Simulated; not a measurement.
# Ba2PdO3, r2SCAN with spin-orbit coupling: a self-consistent calculation at fixed positions

Program: an electronic-structure code (development build), plane waves with its own PAW datasets. The cell is strained, with displaced atoms. It was generated, and needn't be a real material.

## Input

Lengths are in Å, energies in eV and positions fractional. Keys for the starting density, mixing and convergence are left out.

```yaml
crystal:
  lattice:
    - [-0.014644, -0.030785, 3.801648]
    - [0.054827, -4.080915, 0.032741]
    - [6.859509, 1.966251, -1.942647]
  atoms:
    - { symbol: Ba, position: [0.396151, 0.344435, 0.727633] }
    - { symbol: Ba, position: [0.661268, 0.644149, 0.279669] }
    - { symbol: Pd, position: [0.9883, 0.000422, 0.98788], spin: 1, spin_axis: [0.92753, 0.26587, -0.26268] }
    - { symbol: O, position: [0.977391, 0.500248, 0.005956] }
    - { symbol: O, position: [0.131283, 0.182178, 0.281286] }
    - { symbol: O, position: [0.821308, 0.846386, 0.685649] }
kpoints:
  mp_grid: { grid: [5, 5, 3], shift: [0.0, 0.0, 0.0] }
magnetization:
  noncollinear: true
  spin_orbit: true
scf:
  occupations: { method: fermi_dirac, width: 0.0467 }
hamiltonian:
  pseudopotentials: { kind: paw_fr }
  xc: r2scan
basis:
  ecutwfc: 500
```

## Result

- Free energy: -20591.1838 eV per cell, -3431.8640 eV per atom (its zero depends on the PAW datasets)
- Energy extrapolated to zero smearing: -20591.1837 eV per cell
- Valence electrons: 56
- k-points at the start of the run: 75
- Spin: spinor wavefunctions, with every site's spin moment under 0.01 μB

Electrons near each atom are the smooth valence density's integral over a sphere (radii in Å: Ba 1.40, Pd 1.40, O 0.95). The spheres may overlap, only waves up to 11 Å⁻¹ are summed, and the values aren't ionic charges.

| Atom | Electrons |
|---|---|
| Ba 1 | 7.43 |
| Ba 2 | 7.43 |
| Pd 3 | 17.55 |
| O 4 | 5.72 |
| O 5 | 5.64 |
| O 6 | 5.63 |

Long-wave Fourier components of the smooth valence density, as its integral over the cell times exp(-iG·r), in electrons:

| h k l | d, Å | Re | Im |
|---|---|---|---|
| 0 0 1 | 6.878 | 16.1 | 0.72 |
| 0 1 0 | 3.940 | 7.63 | -0.68 |
| 0 1 -1 | 3.883 | 8.32 | -3.07 |
| 1 0 -1 | 3.671 | 18.7 | 2.06 |
| 1 0 0 | 3.656 | 17.5 | 3.67 |
| 0 0 2 | 3.439 | 1.17 | 0.28 |
| 0 1 1 | 3.089 | 4.60 | 1.01 |
| 0 1 -2 | 3.008 | 4.71 | 0.72 |
| 1 0 -2 | 2.938 | 13.0 | -0.19 |
| 1 0 1 | 2.915 | 12.6 | -1.08 |
| 1 1 -1 | 2.804 | 21.2 | -1.93 |
| 1 -1 0 | 2.759 | 20.5 | 1.00 |
| 1 1 0 | 2.608 | 1.44 | 0.08 |
| 1 1 -2 | 2.585 | 4.30 | -1.48 |

This state isn't known to be the ground state.
